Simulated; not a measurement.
# GeGa4O8, r2SCAN: a self-consistent calculation at fixed positions

Program: an electronic-structure code (development build), plane waves with its own PAW datasets. The cell is a crystal's, with a point defect. It was generated, and needn't be a real material.

## Input

Lengths are in Å, energies in eV and positions fractional. Keys for the starting density, mixing and convergence are left out.

```yaml
crystal:
  lattice:
    - [0.036937, 3.045702, -0.03929]
    - [6.027375, -1.448062, 0.105267]
    - [-0.76245, 1.615286, -8.051057]
  atoms:
    - { symbol: Ge, position: [0.025705, 0.017211, 0.006103] }
    - { symbol: Ga, position: [0.798961, 0.149322, 0.665664] }
    - { symbol: Ga, position: [0.195497, 0.826042, 0.38106] }
    - { symbol: Ga, position: [0.485775, 0.643743, 0.716413] }
    - { symbol: O, position: [0.49834, 0.345152, 0.263293] }
    - { symbol: O, position: [0.151988, 0.105359, 0.770505] }
    - { symbol: O, position: [0.827089, 0.86708, 0.218558] }
    - { symbol: Ga, position: [0.659536, 0.814717, 0.534142] }
    - { symbol: O, position: [0.352507, 0.16996, 0.449835] }
    - { symbol: O, position: [0.407604, 0.806851, 0.92591] }
    - { symbol: O, position: [0.482239, 0.167, 0.075256] }
    - { symbol: O, position: [0.94224, 0.483668, 0.687828] }
    - { symbol: O, position: [0.070941, 0.536535, 0.31299] }
kpoints:
  mp_grid: { grid: [6, 3, 3], shift: [0.5, 0.5, 0.5] }
magnetization:
  spin_polarized: false
scf:
  occupations: { method: fermi_dirac }
  lower_state_search: "off"
hamiltonian:
  pseudopotentials: { kind: paw }
  xc: r2scan
basis:
  ecutwfc: 500
```

## Result

- Free energy: -23990.5722 eV per cell, -1845.4286 eV per atom (its zero depends on the PAW datasets)
- Energy extrapolated to zero smearing: -23990.5210 eV per cell
- Valence electrons: 114
- k-points at the start of the run: 27
- Spin: not polarised

Electrons near each atom are the smooth valence density's integral over a sphere (radii in Å: Ge 1.40, Ga 1.40, O 0.95). The spheres may overlap, only waves up to 11 Å⁻¹ are summed, and the values aren't ionic charges.

| Atom | Electrons |
|---|---|
| Ge 1 | 14.24 |
| Ga 2 | 13.58 |
| Ga 3 | 13.85 |
| Ga 4 | 13.81 |
| O 5 | 5.19 |
| O 6 | 5.95 |
| O 7 | 5.67 |
| Ga 8 | 13.81 |
| O 9 | 5.46 |
| O 10 | 5.74 |
| O 11 | 5.80 |
| O 12 | 5.84 |
| O 13 | 5.47 |

Long-wave Fourier components of the smooth valence density, as the integral over the cell of the density times exp(-iG·r), in electrons:

| h k l | d, Å | Re | Im |
|---|---|---|---|
| 0 0 1 | 8.018 | -14.7 | 8.59 |
| 0 1 0 | 6.008 | 23.3 | 11.9 |
| 0 1 -1 | 5.087 | 6.60 | -8.68 |
| 0 1 1 | 4.570 | 10.9 | -11.7 |
| 0 0 2 | 4.009 | -4.74 | -5.08 |
| 0 1 -2 | 3.520 | 34.7 | 4.63 |
| 0 1 2 | 3.175 | 11.6 | 4.03 |
| 0 2 0 | 3.004 | -7.51 | -7.03 |
| 0 2 -1 | 2.922 | -9.65 | -5.65 |
| 1 0 0 | 2.922 | -0.78 | -1.00 |
| 1 0 1 | 2.919 | -4.48 | -9.56 |
| 1 -1 1 | 2.911 | -14.3 | -3.97 |
| 1 -1 0 | 2.858 | 6.58 | 5.89 |
| 0 2 1 | 2.715 | 38.2 | -3.43 |

This state isn't known to be the ground state.
